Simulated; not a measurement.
# Zr4Hf2S8, PBE: a self-consistent calculation at fixed positions

Program: an electronic-structure code (development build), plane waves with its own PAW datasets. The cell is a known structure type with other elements put in, then strained and with its atoms displaced. It was generated, and needn't be a real material.

## Input

Lengths are in Å, energies in eV and positions fractional. Keys for the starting density, mixing and convergence are left out.

```yaml
crystal:
  lattice:
    - [0.04631, 5.071698, 5.062149]
    - [5.465686, -0.182861, 5.29132]
    - [5.346112, 5.181295, -0.063288]
  atoms:
    - { symbol: Zr, position: [0.645431, 0.625293, 0.622117] }
    - { symbol: Zr, position: [0.105592, 0.624412, 0.639459] }
    - { symbol: Zr, position: [0.612697, 0.623936, 0.117708] }
    - { symbol: Zr, position: [0.659917, 0.09129, 0.629093] }
    - { symbol: Hf, position: [0.992595, 0.008005, 0.002989] }
    - { symbol: Hf, position: [0.261438, 0.245231, 0.250167] }
    - { symbol: S, position: [0.38147, 0.348652, 0.403625] }
    - { symbol: S, position: [0.40177, 0.909228, 0.849528] }
    - { symbol: S, position: [0.399344, 0.38097, 0.875703] }
    - { symbol: S, position: [0.858465, 0.383349, 0.83992] }
    - { symbol: S, position: [0.869719, 0.344001, 0.392989] }
    - { symbol: S, position: [0.888947, 0.872994, 0.874182] }
    - { symbol: S, position: [0.390491, 0.903696, 0.361494] }
    - { symbol: S, position: [0.882568, 0.879129, 0.365782] }
kpoints:
  mp_grid: { grid: [3, 3, 3], shift: [0.5, 0.5, 0.0] }
magnetization:
  spin_polarized: false
scf:
  occupations: { method: fermi_dirac }
  lower_state_search: "off"
hamiltonian:
  pseudopotentials: { kind: paw }
  xc: pbe
basis:
  ecutwfc: 420
```

## Result

- Free energy: -55409.7946 eV per cell, -3957.8425 eV per atom (its zero depends on the PAW datasets)
- Energy extrapolated to zero smearing: -55409.6452 eV per cell
- Valence electrons: 148
- k-points at the start of the run: 14
- Spin: not polarised

Electrons near each atom are the smooth valence density's integral over a sphere (radii in Å: Zr 1.40, Hf 1.40, S 1.32). The spheres may overlap, only waves up to 11 Å⁻¹ are summed, and the values aren't ionic charges.

| Atom | Electrons |
|---|---|
| Zr 1 | 10.24 |
| Zr 2 | 10.01 |
| Zr 3 | 9.94 |
| Zr 4 | 10.33 |
| Hf 5 | 24.51 |
| Hf 6 | 24.64 |
| S 7 | 5.61 |
| S 8 | 5.69 |
| S 9 | 5.58 |
| S 10 | 5.73 |
| S 11 | 5.62 |
| S 12 | 5.73 |
| S 13 | 5.66 |
| S 14 | 5.74 |

Long-wave Fourier components of the smooth valence density, as its integral over the cell times exp(-iG·r), in electrons:

| h k l | d, Å | Re | Im |
|---|---|---|---|
| 0 1 0 | 6.289 | 13.6 | -11.2 |
| 0 0 1 | 6.105 | 8.36 | -6.82 |
| 1 1 1 | 5.999 | 13.0 | 8.21 |
| 1 0 0 | 5.930 | 8.97 | -3.94 |
| 0 1 1 | 5.380 | -2.86 | -2.32 |
| 1 0 1 | 5.212 | -5.82 | 2.18 |
| 1 1 0 | 5.200 | -2.31 | 1.40 |
| 1 2 1 | 3.798 | 39.3 | -1.92 |
| 0 1 -1 | 3.788 | 39.3 | 2.56 |
| 1 -1 0 | 3.767 | 39.9 | -0.42 |
| 1 1 2 | 3.720 | 39.0 | -0.34 |
| 1 0 -1 | 3.683 | 39.1 | -3.76 |
| 2 1 1 | 3.583 | 38.1 | -0.91 |
| 0 2 1 | 3.282 | 25.6 | 27.2 |

This state isn't known to be the ground state.
